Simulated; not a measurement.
# Cu2TiAl, a composed functional: a self-consistent calculation at fixed positions

Program: an electronic-structure code (development build), plane waves with its own PAW datasets. The cell is a known structure type with other elements put in, at an estimated volume. It was generated, and needn't be a real material.

## Input

Lengths are in Å, energies in eV and positions fractional. Keys for the starting density, mixing and convergence are left out.

```yaml
crystal:
  lattice:
    - [0.0, 2.910898, 2.910898]
    - [2.910898, 0.0, 2.910898]
    - [2.910898, 2.910898, 0.0]
  atoms:
    - { symbol: Cu, position: [0.25, 0.25, 0.25] }
    - { symbol: Cu, position: [0.75, 0.75, 0.75] }
    - { symbol: Ti, position: [0.5, 0.5, 0.5] }
    - { symbol: Al, position: [0.0, 0.0, 0.0] }
kpoints:
  mp_grid: { grid: [3, 3, 3], shift: [0, 0, 0] }
magnetization:
  spin_polarized: false
scf:
  occupations: { method: fermi_dirac, width: 0.0274 }
hamiltonian:
  pseudopotentials: { kind: paw }
  xc: { exchange: pbe, correlation: pbe, exx: { coeff: 0.289 } }
basis:
  ecutwfc: 420
```

## Result

The hybrid ran on the mesh above. Its free energy and density were then corrected to a 5×5×5 mesh, by adding the change that a PBE run showed between the two meshes.

- Free energy: -16286.4983 eV per cell, -4071.6246 eV per atom (its zero depends on the PAW datasets)
- Valence electrons: 53
- k-points at the start of the run: 4
- Spin: not polarised

Electrons near each atom are the smooth valence density's integral over a sphere (radii in Å: Cu 1.40, Ti 1.40, Al 1.40). The spheres may overlap, only waves up to 11 Å⁻¹ are summed, and the values aren't ionic charges.

| Atom | Electrons |
|---|---|
| Cu 1 | 18.98 |
| Cu 2 | 18.98 |
| Ti 3 | 11.07 |
| Al 4 | 2.50 |

Long-wave Fourier components of the smooth valence density, as its integral over the cell times exp(-iG·r), in electrons:

| h k l | d, Å | Re | Im |
|---|---|---|---|
| 0 1 0 | 3.361 | -7.07 | 0.00 |
| 1 0 0 | 3.361 | -7.07 | 0.00 |
| 1 1 1 | 3.361 | -7.07 | 0.00 |
| 0 0 1 | 3.361 | -7.07 | 0.00 |
| 0 1 1 | 2.911 | -21.4 | 0.00 |
| 1 0 1 | 2.911 | -21.4 | 0.00 |
| 1 1 0 | 2.911 | -21.4 | 0.00 |
| 1 1 2 | 2.058 | 28.0 | 0.00 |
| 1 2 1 | 2.058 | 28.0 | 0.00 |
| 1 -1 0 | 2.058 | 28.0 | 0.00 |
| 2 1 1 | 2.058 | 28.0 | 0.00 |
| 0 1 -1 | 2.058 | 28.0 | 0.00 |
| 1 0 -1 | 2.058 | 28.0 | 0.00 |
| 2 2 1 | 1.755 | -4.15 | 0.00 |

This state isn't known to be the ground state.
